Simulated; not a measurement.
# I4Tl2Ag2, a composed functional: a self-consistent calculation at fixed positions

Program: an electronic-structure code (development build), plane waves with its own PAW datasets. The cell is strained, with displaced atoms. It was generated, and needn't be a real material.

## Input

Lengths are in Å, energies in eV and positions fractional. Keys for the starting density, mixing and convergence are left out.

```yaml
crystal:
  lattice:
    - [-4.080837, 4.650203, 3.859976]
    - [4.097585, -4.339302, 3.539709]
    - [3.982536, 4.241, -3.521475]
  atoms:
    - { symbol: I, position: [0.658039, 0.143276, 0.889322] }
    - { symbol: I, position: [0.212939, 0.298782, 0.474436] }
    - { symbol: I, position: [0.372607, 0.796334, 0.187555] }
    - { symbol: I, position: [0.79506, 0.658094, 0.501643] }
    - { symbol: Tl, position: [0.218751, 0.269643, 0.011551] }
    - { symbol: Tl, position: [0.742922, 0.763238, 0.981056] }
    - { symbol: Ag, position: [0.287227, 0.72966, 0.507997] }
    - { symbol: Ag, position: [0.795224, 0.241404, 0.486496] }
kpoints:
  mp_grid: { grid: [3, 4, 3], shift: [0.5, 0.5, 0.5] }
magnetization:
  spin_polarized: false
scf:
  occupations: { method: fermi_dirac }
  lower_state_search: "off"
hamiltonian:
  pseudopotentials: { kind: paw }
  xc: { exchange: { b88: 0.8, pbe: 0.2 }, correlation: vwn5 }
basis:
  ecutwfc: 420
```

## Result

- Free energy: -68838.4509 eV per cell, -8604.8064 eV per atom (its zero depends on the PAW datasets)
- Energy extrapolated to zero smearing: -68838.4509 eV per cell
- Valence electrons: 132
- k-points at the start of the run: 18
- Spin: not polarised

Electrons near each atom are the smooth valence density's integral over a sphere (radii in Å: I 1.40, Tl 1.40, Ag 1.40). The spheres may overlap, only waves up to 11 Å⁻¹ are summed, and the values aren't ionic charges.

| Atom | Electrons |
|---|---|
| I 1 | 15.17 |
| I 2 | 15.19 |
| I 3 | 15.26 |
| I 4 | 15.15 |
| Tl 5 | 11.22 |
| Tl 6 | 11.20 |
| Ag 7 | 18.15 |
| Ag 8 | 17.94 |

Long-wave Fourier components of the smooth valence density, as its integral over the cell times exp(-iG·r), in electrons:

| h k l | d, Å | Re | Im |
|---|---|---|---|
| 1 -1 0 | 6.043 | -16.4 | 20.9 |
| 1 0 0 | 5.911 | -8.27 | 1.63 |
| 0 0 1 | 5.903 | -24.7 | -6.40 |
| 0 1 0 | 5.466 | -0.75 | 0.80 |
| 0 1 -1 | 5.463 | 7.94 | -4.43 |
| 1 0 -1 | 5.434 | 3.01 | 2.71 |
| 1 -1 1 | 4.434 | 19.3 | 1.71 |
| 1 -1 -1 | 4.039 | 6.63 | -1.68 |
| 1 1 -1 | 3.691 | 0.32 | 13.8 |
| 2 -1 0 | 3.568 | 37.5 | -9.01 |
| 1 0 1 | 3.519 | -28.6 | 6.89 |
| 1 -2 1 | 3.372 | 27.5 | -12.3 |
| 2 -1 -1 | 3.352 | -12.4 | 4.60 |
| 0 1 1 | 3.318 | 26.7 | 0.57 |

This state isn't known to be the ground state.
